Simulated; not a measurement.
# O6HfNa2H6, a composed functional: a self-consistent calculation at fixed positions

Program: an electronic-structure code (development build), plane waves with its own PAW datasets. The cell is strained, with displaced atoms. It was generated, and needn't be a real material.

## Input

Lengths are in Å, energies in eV and positions fractional. Keys for the starting density, mixing and convergence are left out.

```yaml
crystal:
  lattice:
    - [2.988313, 1.718886, 4.675207]
    - [-2.990234, 1.695427, 4.685008]
    - [-0.021277, -3.455772, 4.695276]
  atoms:
    - { symbol: O, position: [0.581953, 0.870491, 0.297367] }
    - { symbol: O, position: [0.29183, 0.586464, 0.867568] }
    - { symbol: O, position: [0.865267, 0.281493, 0.587836] }
    - { symbol: O, position: [0.406828, 0.133922, 0.716302] }
    - { symbol: O, position: [0.71324, 0.414082, 0.130338] }
    - { symbol: O, position: [0.131881, 0.712202, 0.413138] }
    - { symbol: Hf, position: [0.500685, 0.503071, 0.498824] }
    - { symbol: Na, position: [0.828969, 0.834169, 0.83072] }
    - { symbol: Na, position: [0.16786, 0.165367, 0.174872] }
    - { symbol: H, position: [0.64437, 0.938941, 0.36431] }
    - { symbol: H, position: [0.369942, 0.638485, 0.943424] }
    - { symbol: H, position: [0.94593, 0.363521, 0.637755] }
    - { symbol: H, position: [0.363194, 0.064018, 0.624016] }
    - { symbol: H, position: [0.630489, 0.359539, 0.062924] }
    - { symbol: H, position: [0.059517, 0.634423, 0.361303] }
kpoints:
  mp_grid: { grid: [4, 4, 4], shift: [0.5, 0.0, 0.5] }
magnetization:
  spin_polarized: false
scf:
  occupations: { method: fermi_dirac, width: 0.0138 }
  lower_state_search: "off"
hamiltonian:
  pseudopotentials: { kind: paw }
  xc: { exchange: r2scan, correlation: pbesol }
basis:
  ecutwfc: 500
```

## Result

- Free energy: -22253.1886 eV per cell, -1483.5459 eV per atom (its zero depends on the PAW datasets)
- Energy extrapolated to zero smearing: -22253.1886 eV per cell
- Valence electrons: 86
- k-points at the start of the run: 32
- Spin: not polarised

Electrons near each atom are the smooth valence density's integral over a sphere (radii in Å: O 0.95, Hf 1.40, Na 1.40, H 0.66). The spheres may overlap, only waves up to 11 Å⁻¹ are summed, and the values aren't ionic charges.

| Atom | Electrons |
|---|---|
| O 1 | 5.98 |
| O 2 | 5.93 |
| O 3 | 5.91 |
| O 4 | 5.92 |
| O 5 | 5.93 |
| O 6 | 5.95 |
| Hf 7 | 24.35 |
| Na 8 | 8.37 |
| Na 9 | 8.38 |
| H 10 | 1.17 |
| H 11 | 1.05 |
| H 12 | 0.97 |
| H 13 | 1.04 |
| H 14 | 1.07 |
| H 15 | 1.11 |

Long-wave Fourier components of the smooth valence density, as its integral over the cell times exp(-iG·r), in electrons:

| h k l | d, Å | Re | Im |
|---|---|---|---|
| 1 0 0 | 4.861 | -19.3 | -0.07 |
| 0 0 1 | 4.855 | -19.5 | -0.13 |
| 0 1 0 | 4.841 | -18.6 | 0.26 |
| 1 1 1 | 4.685 | -34.2 | 0.39 |
| 0 1 1 | 4.187 | 15.3 | -0.35 |
| 1 0 1 | 4.157 | 15.3 | -0.02 |
| 1 1 0 | 4.149 | 16.0 | -0.70 |
| 1 0 -1 | 2.993 | 16.9 | 0.12 |
| 1 -1 0 | 2.989 | 17.0 | 0.44 |
| 0 1 -1 | 2.973 | 16.3 | -0.47 |
| 1 1 2 | 2.913 | 8.54 | -0.67 |
| 1 2 1 | 2.904 | 8.07 | 0.15 |
| 2 1 1 | 2.902 | 7.71 | -0.94 |
| 1 -1 -1 | 2.555 | -3.86 | -0.78 |

This state isn't known to be the ground state.
